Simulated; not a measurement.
# In5IrYb, PBE +U: a self-consistent calculation at fixed positions

Program: an electronic-structure code (development build), plane waves with its own PAW datasets. The cell is strained, with displaced atoms. It was generated, and needn't be a real material.

## Input

Lengths are in Å, energies in eV and positions fractional. Keys for the starting density, mixing and convergence are left out.

```yaml
crystal:
  lattice:
    - [4.710578, 0.111725, 0.047656]
    - [0.111725, 4.41464, 0.025115]
    - [0.076361, 0.040242, 7.454027]
  atoms:
    - { symbol: In, position: [0.474429, 0.494355, 0.996705] }
    - { symbol: Ir, position: [0.00243, 0.985507, 0.496978] }
    - { symbol: In, position: [0.487067, 0.997533, 0.31449] }
    - { symbol: In, position: [0.032982, 0.462389, 0.273527] }
    - { symbol: In, position: [0.511344, 0.984965, 0.70564] }
    - { symbol: In, position: [0.005045, 0.484739, 0.687404] }
    - { symbol: Yb, position: [0.966301, 0.984072, 0.984969] }
kpoints:
  mp_grid: { grid: [4, 4, 3], shift: [0.5, 0.0, 0.0] }
magnetization:
  spin_polarized: true
scf:
  occupations: { method: fermi_dirac, width: 0.0178 }
hamiltonian:
  pseudopotentials: { kind: paw }
  xc: pbe
  hubbard:
    projectors: all-electron-ortho-atomic
    sites: [{ species: Yb, l: f, u_eff: 5.47 }]
basis:
  ecutwfc: 420
```

## Result

- Free energy: -53720.6392 eV per cell, -7674.3770 eV per atom (its zero depends on the PAW datasets)
- Energy extrapolated to zero smearing: -53720.6378 eV per cell
- Valence electrons: 106
- k-points at the start of the run: 24
- Spin: collinear, with every site's spin moment under 0.01 μB

Electrons near each atom are the smooth valence density's integral over a sphere (radii in Å: In 1.40, Ir 1.40, Yb 1.40). The spheres may overlap, only waves up to 11 Å⁻¹ are summed, and the values aren't ionic charges.

| Atom | Electrons |
|---|---|
| In 1 | 11.55 |
| Ir 2 | 16.11 |
| In 3 | 11.58 |
| In 4 | 11.60 |
| In 5 | 11.58 |
| In 6 | 11.64 |
| Yb 7 | 22.23 |

Eigenvalues of the Hubbard occupation matrices (spin up; spin down):

- Yb 7 4f: 0.98 0.99 0.99 0.99 0.99 1.00 1.00; 0.98 0.99 0.99 0.99 0.99 1.00 1.00

Long-wave Fourier components of the smooth valence density, as the integral over the cell of the density times exp(-iG·r), in electrons:

| h k l | d, Å | Re | Im |
|---|---|---|---|
| 0 0 1 | 7.453 | 4.31 | 1.78 |
| 1 0 0 | 4.705 | 23.2 | -0.08 |
| 0 1 0 | 4.411 | 23.3 | 0.67 |
| 1 0 1 | 4.015 | -5.29 | 3.72 |
| 1 0 -1 | 3.943 | 1.37 | 2.67 |
| 0 1 1 | 3.813 | -6.19 | 2.85 |
| 0 1 -1 | 3.779 | -1.88 | -1.29 |
| 0 0 2 | 3.726 | 10.6 | 2.34 |
| 1 1 0 | 3.299 | 2.79 | 6.01 |
| 1 -1 0 | 3.142 | 4.40 | 6.92 |
| 1 1 1 | 3.042 | 21.5 | 8.01 |
| 1 1 -1 | 2.993 | 22.8 | 4.73 |
| 1 0 2 | 2.950 | 17.7 | 2.08 |
| 1 -1 1 | 2.902 | 22.7 | 3.87 |

This state isn't known to be the ground state.
